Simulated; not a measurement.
# YCeS2, a composed functional: a self-consistent calculation at fixed positions

Program: an electronic-structure code (development build), plane waves with its own PAW datasets. The cell is a known structure type with other elements put in, then strained and with its atoms displaced. It was generated, and needn't be a real material.

## Input

Lengths are in Å, energies in eV and positions fractional. Keys for the starting density, mixing and convergence are left out.

```yaml
crystal:
  lattice:
    - [3.880539, 0.014397, -0.034904]
    - [-1.927801, 3.634508, -0.095247]
    - [-0.071624, -2.663847, 7.126908]
  atoms:
    - { symbol: "Y", position: [0.489266, 0.999796, 0.503446] }
    - { symbol: Ce, position: [0.00425, 0.986659, 0.995682] }
    - { symbol: S, position: [0.23396, 0.448649, 0.702303] }
    - { symbol: S, position: [0.770721, 0.54431, 0.302558] }
kpoints:
  mp_grid: { grid: [5, 5, 3], shift: [0.0, 0.5, 0.5] }
magnetization:
  spin_polarized: false
scf:
  occupations: { method: fermi_dirac, width: 0.0138 }
  lower_state_search: standard
hamiltonian:
  pseudopotentials: { kind: paw }
  xc: { exchange: r2scan, correlation: pbe }
basis:
  ecutwfc: 500
```

## Result

- Free energy: -12268.2494 eV per cell, -3067.0624 eV per atom (its zero depends on the PAW datasets)
- Energy extrapolated to zero smearing: -12268.2465 eV per cell
- Valence electrons: 35
- k-points at the start of the run: 38
- Spin: not polarised

Electrons near each atom are the smooth valence density's integral over a sphere (radii in Å: Y 1.40, Ce 1.40, S 1.32). The spheres may overlap, only waves up to 11 Å⁻¹ are summed, and the values aren't ionic charges.

| Atom | Electrons |
|---|---|
| Y 1 | 8.91 |
| Ce 2 | 9.25 |
| S 3 | 5.50 |
| S 4 | 5.48 |

Long-wave Fourier components of the smooth valence density, as its integral over the cell times exp(-iG·r), in electrons:

| h k l | d, Å | Re | Im |
|---|---|---|---|
| 0 0 1 | 7.040 | -2.69 | 0.52 |
| 0 1 -1 | 3.622 | -0.31 | 0.19 |
| 0 0 2 | 3.520 | 6.53 | 0.24 |
| 0 1 0 | 3.372 | 5.18 | 0.32 |
| 1 0 0 | 3.363 | 0.21 | -0.54 |
| 1 -1 0 | 3.363 | 0.62 | -1.04 |
| 1 0 -1 | 3.309 | 4.88 | 0.24 |
| 1 -1 1 | 3.263 | 4.76 | 0.14 |
| 0 1 -2 | 3.089 | 15.6 | 0.66 |
| 1 -1 -1 | 2.848 | 13.1 | -0.22 |
| 1 0 1 | 2.819 | 13.1 | 0.10 |
| 1 0 -2 | 2.726 | 1.41 | -0.80 |
| 1 -1 2 | 2.675 | 0.97 | -0.45 |
| 0 1 1 | 2.672 | 1.67 | 0.52 |

This state isn't known to be the ground state.
